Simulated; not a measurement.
# Ho4Cu8, PBE +U: a self-consistent calculation at fixed positions

Program: an electronic-structure code (development build), plane waves with its own PAW datasets. The cell matches entry 1525314 of the Crystallography Open Database, at 0.968 times its volume per atom.

## Input

Lengths are in Å, energies in eV and positions fractional. Keys for the starting density, mixing and convergence are left out.

```yaml
crystal:
  lattice:
    - [0.0, 0.0, 7.19217386]
    - [4.23418213, 0.0, 0.0]
    - [0.0, 6.68763346, 0.0]
  atoms:
    - { symbol: Ho, position: [0.044, 0.5, 0.75], spin: 4.0 }
    - { symbol: Ho, position: [0.544, 0.0, 0.25], spin: -4.0 }
    - { symbol: Ho, position: [0.456, 0.0, 0.75], spin: 4.0 }
    - { symbol: Ho, position: [0.956, 0.5, 0.25], spin: -4.0 }
    - { symbol: Cu, position: [0.162, 0.0, 0.056], spin: 1.0 }
    - { symbol: Cu, position: [0.662, 0.5, 0.556], spin: -1.0 }
    - { symbol: Cu, position: [0.162, 0.0, 0.444], spin: 1.0 }
    - { symbol: Cu, position: [0.662, 0.5, 0.944], spin: -1.0 }
    - { symbol: Cu, position: [0.338, 0.5, 0.444], spin: 1.0 }
    - { symbol: Cu, position: [0.838, 0.0, 0.944], spin: -1.0 }
    - { symbol: Cu, position: [0.338, 0.5, 0.056], spin: 1.0 }
    - { symbol: Cu, position: [0.838, 0.0, 0.556], spin: -1.0 }
kpoints:
  mp_grid: { grid: [3, 4, 3], shift: [0.5, 0.5, 0.0] }
magnetization:
  spin_polarized: true
scf:
  occupations: { method: fermi_dirac }
hamiltonian:
  pseudopotentials: { kind: paw }
  xc: pbe
  hubbard:
    projectors: all-electron-ortho-atomic
    sites: [{ species: Ho, l: f, u_eff: 4.06 }]
basis:
  ecutwfc: 420
```

## Result

- Free energy: -98279.2496 eV per cell, -8189.9375 eV per atom (its zero depends on the PAW datasets)
- Energy extrapolated to zero smearing: -98279.1085 eV per cell
- Valence electrons: 236
- k-points at the start of the run: 18 (the crystal's symmetry wasn't imposed)
- Spin: collinear

Electrons near each atom are the smooth valence density's integral over a sphere (radii in Å: Ho 1.40, Cu 1.40). The spheres may overlap, only waves up to 11 Å⁻¹ are summed, and the values aren't ionic charges. The spin moments are the program's own, from other spheres that don't overlap.

| Atom | Electrons | Spin moment, μB |
|---|---|---|
| Ho 1 | 18.79 | 3.99 |
| Ho 2 | 18.79 | -3.99 |
| Ho 3 | 18.79 | 3.99 |
| Ho 4 | 18.79 | -3.99 |
| Cu 5 | 18.77 | -0.01 |
| Cu 6 | 18.77 | 0.01 |
| Cu 7 | 18.77 | -0.01 |
| Cu 8 | 18.77 | 0.01 |
| Cu 9 | 18.77 | -0.01 |
| Cu 10 | 18.77 | 0.01 |
| Cu 11 | 18.77 | -0.01 |
| Cu 12 | 18.77 | 0.01 |

Long-wave Fourier components of the smooth valence density, as its integral over the cell times exp(-iG·r), in electrons:

| h k l | d, Å | Re | Im |
|---|---|---|---|
| 1 0 1 | 4.897 | -21.2 | 0.00 |
| 1 0 -1 | 4.897 | 21.2 | 0.00 |
| 1 1 0 | 3.649 | 8.05 | 0.00 |
| 1 -1 0 | 3.649 | 8.05 | 0.00 |
| 2 0 0 | 3.596 | -5.15 | 0.00 |
| 0 0 2 | 3.344 | 35.7 | 0.00 |
| 2 1 1 | 2.536 | -57.4 | 0.00 |
| 2 1 -1 | 2.536 | 57.4 | 0.00 |
| 2 -1 1 | 2.536 | -57.4 | 0.00 |
| 2 -1 -1 | 2.536 | 57.4 | 0.00 |
| 1 1 2 | 2.465 | 86.2 | 0.00 |
| 1 1 -2 | 2.465 | 86.2 | 0.00 |
| 1 -1 2 | 2.465 | 86.2 | 0.00 |
| 1 -1 -2 | 2.465 | 86.2 | 0.00 |

This state isn't known to be the ground state. An open f shell has many self-consistent states, and a run often ends in a higher one.
